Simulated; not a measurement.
# YTeYbNi2Ge2, r2SCAN: a self-consistent calculation at fixed positions

Program: an electronic-structure code (development build), plane waves with its own PAW datasets. The cell is a stack of two films. It was generated, and needn't be a real material.

## Input

Lengths are in Å, energies in eV and positions fractional. Keys for the starting density, mixing and convergence are left out.

```yaml
crystal:
  lattice:
    - [4.349571, 0.003701, -0.030849]
    - [2.170888, -4.515285, -0.049117]
    - [-0.060227, 0.062461, 8.424383]
  atoms:
    - { symbol: "Y", position: [0.438778, 0.802806, 0.286728] }
    - { symbol: Te, position: [0.77254, 0.137128, 0.091403] }
    - { symbol: Yb, position: [0.101937, 0.543926, 0.870942], spin: 1.0 }
    - { symbol: Ni, position: [0.813882, 0.126778, 0.75088], spin: 2.0 }
    - { symbol: Ni, position: [0.222511, 0.277667, 0.503848], spin: 2.0 }
    - { symbol: Ge, position: [0.393558, 0.920736, 0.683461] }
    - { symbol: Ge, position: [0.599882, 0.490987, 0.563123] }
kpoints:
  mp_grid: { grid: [5, 4, 2], shift: [0.0, 0.0, 0.0] }
magnetization:
  spin_polarized: true
scf:
  occupations: { method: fermi_dirac }
hamiltonian:
  pseudopotentials: { kind: paw }
  xc: r2scan
basis:
  ecutwfc: 500
```

## Result

- Free energy: -44959.6446 eV per cell, -6422.8064 eV per atom (its zero depends on the PAW datasets)
- Energy extrapolated to zero smearing: -44959.5575 eV per cell
- Valence electrons: 115
- k-points at the start of the run: 22
- Spin: collinear, with every site's spin moment under 0.01 μB

Electrons near each atom are the smooth valence density's integral over a sphere (radii in Å: Y 1.40, Te 1.40, Yb 1.40, Ni 1.38, Ge 1.40). The spheres may overlap, only waves up to 11 Å⁻¹ are summed, and the values aren't ionic charges.

| Atom | Electrons |
|---|---|
| Y 1 | 8.77 |
| Te 2 | 14.19 |
| Yb 3 | 21.99 |
| Ni 4 | 17.75 |
| Ni 5 | 17.70 |
| Ge 6 | 13.42 |
| Ge 7 | 13.42 |

Long-wave Fourier components of the smooth valence density, as its integral over the cell times exp(-iG·r), in electrons:

| h k l | d, Å | Re | Im |
|---|---|---|---|
| 0 0 1 | 8.423 | -9.17 | 33.8 |
| 0 1 0 | 4.517 | -1.50 | -19.0 |
| 0 0 2 | 4.212 | -2.13 | -5.48 |
| 0 1 -1 | 4.005 | -1.90 | 12.2 |
| 0 1 1 | 3.956 | 6.65 | 3.95 |
| 1 0 0 | 3.922 | 1.31 | -3.73 |
| 1 1 0 | 3.916 | 2.54 | 3.71 |
| 1 1 -1 | 3.577 | 15.7 | 25.7 |
| 1 0 -1 | 3.564 | 19.6 | 3.41 |
| 1 0 1 | 3.546 | 23.1 | 23.6 |
| 1 1 1 | 3.525 | 0.77 | 25.1 |
| 0 1 -2 | 3.103 | -12.0 | 5.39 |
| 0 1 2 | 3.058 | -33.6 | -35.0 |
| 1 1 -2 | 2.896 | 1.84 | 22.0 |

This state isn't known to be the ground state.
